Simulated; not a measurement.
# Au4Tm2In2, PBE: a self-consistent calculation at fixed positions

Program: an electronic-structure code (development build), plane waves with its own PAW datasets. The cell is strained, with displaced atoms. It was generated, and needn't be a real material.

## Input

Lengths are in Å, energies in eV and positions fractional. Keys for the starting density, mixing and convergence are left out.

```yaml
crystal:
  lattice:
    - [-3.453126, 7.043114, 3.516595]
    - [3.416421, 0.026932, 3.426026]
    - [3.439616, 3.512934, 0.003737]
  atoms:
    - { symbol: Au, position: [0.125486, 0.412787, 0.244401] }
    - { symbol: Au, position: [0.615636, 0.838204, 0.322683] }
    - { symbol: Au, position: [0.323693, 0.124761, 0.761383] }
    - { symbol: Au, position: [0.885755, 0.60289, 0.750955] }
    - { symbol: Tm, position: [0.266876, 0.720399, 0.565185] }
    - { symbol: Tm, position: [0.781126, 0.286962, 0.465853] }
    - { symbol: In, position: [0.973717, 0.966072, 0.006883] }
    - { symbol: In, position: [0.513755, 0.465074, 0.050729] }
kpoints:
  mp_grid: { grid: [3, 4, 5], shift: [0.5, 0.5, 0.5] }
magnetization:
  spin_polarized: false
scf:
  occupations: { method: fermi_dirac }
  lower_state_search: "off"
hamiltonian:
  pseudopotentials: { kind: paw }
  xc: pbe
basis:
  ecutwfc: 420
```

## Result

- Free energy: -89619.5856 eV per cell, -11202.4482 eV per atom (its zero depends on the PAW datasets)
- Energy extrapolated to zero smearing: -89619.1813 eV per cell
- Valence electrons: 148
- k-points at the start of the run: 30
- Spin: not polarised

Electrons near each atom are the smooth valence density's integral over a sphere (radii in Å: Au 1.40, Tm 1.40, In 1.40). The spheres may overlap, only waves up to 11 Å⁻¹ are summed, and the values aren't ionic charges.

| Atom | Electrons |
|---|---|
| Au 1 | 17.93 |
| Au 2 | 17.91 |
| Au 3 | 17.96 |
| Au 4 | 17.95 |
| Tm 5 | 21.10 |
| Tm 6 | 21.01 |
| In 7 | 11.56 |
| In 8 | 11.43 |

Long-wave Fourier components of the smooth valence density, as the integral over the cell of the density times exp(-iG·r), in electrons:

| h k l | d, Å | Re | Im |
|---|---|---|---|
| 1 0 0 | 8.067 | 6.46 | -2.30 |
| 1 0 1 | 4.208 | 16.8 | 1.01 |
| 0 1 1 | 4.147 | -1.97 | 0.78 |
| 0 1 0 | 4.133 | -13.7 | 3.43 |
| 2 0 0 | 4.033 | -21.6 | 9.30 |
| 1 1 1 | 4.004 | -7.12 | 11.1 |
| 0 0 1 | 4.000 | -20.9 | 1.48 |
| 1 -1 0 | 3.963 | -16.6 | 1.74 |
| 2 0 1 | 3.510 | -3.49 | -16.0 |
| 1 1 0 | 3.446 | -2.19 | -7.23 |
| 1 -1 -1 | 3.437 | 0.14 | -9.60 |
| 2 1 1 | 3.205 | -2.96 | -1.39 |
| 1 0 -1 | 3.174 | -8.81 | -7.56 |
| 2 -1 0 | 3.170 | -5.03 | -3.30 |

This state isn't known to be the ground state. Spin polarisation was switched off, and a magnetic state may lie much lower.
